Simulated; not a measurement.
# Au4Eu2, PBE: a self-consistent calculation at fixed positions

Program: an electronic-structure code (development build), plane waves with its own PAW datasets. The cell is a known structure type with other elements put in, at an estimated volume. It was generated, and needn't be a real material.

## Input

Lengths are in Å, energies in eV and positions fractional. Keys for the starting density, mixing and convergence are left out.

```yaml
crystal:
  lattice:
    - [0.0, 3.937522, 3.937522]
    - [3.937522, 0.0, 3.937522]
    - [3.937522, 3.937522, 0.0]
  atoms:
    - { symbol: Au, position: [0.625, 0.625, 0.625] }
    - { symbol: Au, position: [0.125, 0.625, 0.625] }
    - { symbol: Au, position: [0.625, 0.625, 0.125] }
    - { symbol: Au, position: [0.625, 0.125, 0.625] }
    - { symbol: Eu, position: [0.0, 0.0, 0.0] }
    - { symbol: Eu, position: [0.25, 0.25, 0.25] }
kpoints:
  mp_grid: { grid: [4, 4, 4], shift: [0.0, 0.0, 0.0] }
magnetization:
  spin_polarized: false
scf:
  occupations: { method: fermi_dirac }
  lower_state_search: "off"
hamiltonian:
  pseudopotentials: { kind: paw }
  xc: pbe
basis:
  ecutwfc: 420
```

## Result

- Free energy: -70120.3979 eV per cell, -11686.7330 eV per atom (its zero depends on the PAW datasets)
- Energy extrapolated to zero smearing: -70119.5490 eV per cell
- Valence electrons: 110
- k-points at the start of the run: 8
- Spin: not polarised

Electrons near each atom are the smooth valence density's integral over a sphere (radii in Å: Au 1.40, Eu 1.40). The spheres may overlap, only waves up to 11 Å⁻¹ are summed, and the values aren't ionic charges.

| Atom | Electrons |
|---|---|
| Au 1 | 17.97 |
| Au 2 | 17.97 |
| Au 3 | 17.97 |
| Au 4 | 17.97 |
| Eu 5 | 14.80 |
| Eu 6 | 14.80 |

Long-wave Fourier components of the smooth valence density, as the integral over the cell of the density times exp(-iG·r), in electrons:

| h k l | d, Å | Re | Im |
|---|---|---|---|
| 0 0 1 | 4.547 | -8.74 | 8.74 |
| 0 1 0 | 4.547 | -8.74 | 8.74 |
| 1 0 0 | 4.547 | -8.74 | 8.74 |
| 1 1 1 | 4.547 | -8.74 | -8.74 |
| 1 2 1 | 2.784 | 17.9 | 0.00 |
| 2 1 1 | 2.784 | 17.9 | 0.00 |
| 0 1 -1 | 2.784 | 17.9 | 0.00 |
| 1 0 -1 | 2.784 | 17.9 | 0.00 |
| 1 1 2 | 2.784 | 17.9 | 0.00 |
| 1 -1 0 | 2.784 | 17.9 | 0.00 |
| 1 1 -1 | 2.374 | 20.4 | -20.4 |
| 1 2 0 | 2.374 | 20.4 | 20.4 |
| 1 2 2 | 2.374 | 20.4 | -20.4 |
| 2 1 0 | 2.374 | 20.4 | 20.4 |

This state isn't known to be the ground state. Spin polarisation was switched off, and a magnetic state may lie much lower.
